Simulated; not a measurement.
# F6NaBiCs2, PBE: a self-consistent calculation at fixed positions

Program: an electronic-structure code (development build), plane waves with its own PAW datasets. The cell matches entry 1525828 of the Crystallography Open Database, at 1.020 times its volume per atom.

## Input

Lengths are in Å, energies in eV and positions fractional. Keys for the starting density, mixing and convergence are left out.

```yaml
crystal:
  lattice:
    - [0.0, 4.626235, 4.626235]
    - [4.626235, 0.0, 4.626235]
    - [4.626235, 4.626235, 0.0]
  atoms:
    - { symbol: F, position: [0.76, 0.24, 0.24] }
    - { symbol: F, position: [0.24, 0.76, 0.24] }
    - { symbol: F, position: [0.24, 0.76, 0.76] }
    - { symbol: F, position: [0.76, 0.24, 0.76] }
    - { symbol: F, position: [0.24, 0.24, 0.76] }
    - { symbol: F, position: [0.76, 0.76, 0.24] }
    - { symbol: Na, position: [0.5, 0.5, 0.5] }
    - { symbol: Bi, position: [0.0, 0.0, 0.0] }
    - { symbol: Cs, position: [0.25, 0.25, 0.25] }
    - { symbol: Cs, position: [0.75, 0.75, 0.75] }
kpoints:
  mp_grid: { grid: [4, 4, 4], shift: [0.0, 0.0, 0.0] }
magnetization:
  spin_polarized: false
scf:
  occupations: { method: fermi_dirac, width: 0.02 }
  lower_state_search: "off"
hamiltonian:
  pseudopotentials: { kind: paw }
  xc: pbe
basis:
  ecutwfc: 420
```

## Result

- Free energy: -30084.4782 eV per cell, -3008.4478 eV per atom (its zero depends on the PAW datasets)
- Energy extrapolated to zero smearing: -30084.4782 eV per cell
- Valence electrons: 84
- k-points at the start of the run: 8
- Spin: not polarised

Electrons near each atom are the smooth valence density's integral over a sphere (radii in Å: F 0.96, Na 1.40, Bi 1.40, Cs 1.40). The spheres may overlap, only waves up to 11 Å⁻¹ are summed, and the values aren't ionic charges.

| Atom | Electrons |
|---|---|
| F 1 | 6.70 |
| F 2 | 6.70 |
| F 3 | 6.70 |
| F 4 | 6.70 |
| F 5 | 6.70 |
| F 6 | 6.70 |
| Na 7 | 8.27 |
| Bi 8 | 12.74 |
| Cs 9 | 6.69 |
| Cs 10 | 6.69 |

Long-wave Fourier components of the smooth valence density, as its integral over the cell times exp(-iG·r), in electrons:

| h k l | d, Å | Re | Im |
|---|---|---|---|
| 0 0 1 | 5.342 | 6.21 | 0.00 |
| 0 1 0 | 5.342 | 6.21 | 0.00 |
| 1 0 0 | 5.342 | 6.21 | 0.00 |
| 1 1 1 | 5.342 | 6.21 | 0.00 |
| 0 1 1 | 4.626 | 20.6 | 0.00 |
| 1 0 1 | 4.626 | 20.6 | 0.00 |
| 1 1 0 | 4.626 | 20.6 | 0.00 |
| 0 1 -1 | 3.271 | 11.1 | 0.00 |
| 1 0 -1 | 3.271 | 11.1 | 0.00 |
| 1 1 2 | 3.271 | 11.1 | 0.00 |
| 1 -1 0 | 3.271 | 11.1 | 0.00 |
| 1 2 1 | 3.271 | 11.1 | 0.00 |
| 2 1 1 | 3.271 | 11.1 | 0.00 |
| 0 1 2 | 2.790 | 0.17 | 0.00 |

This state isn't known to be the ground state.
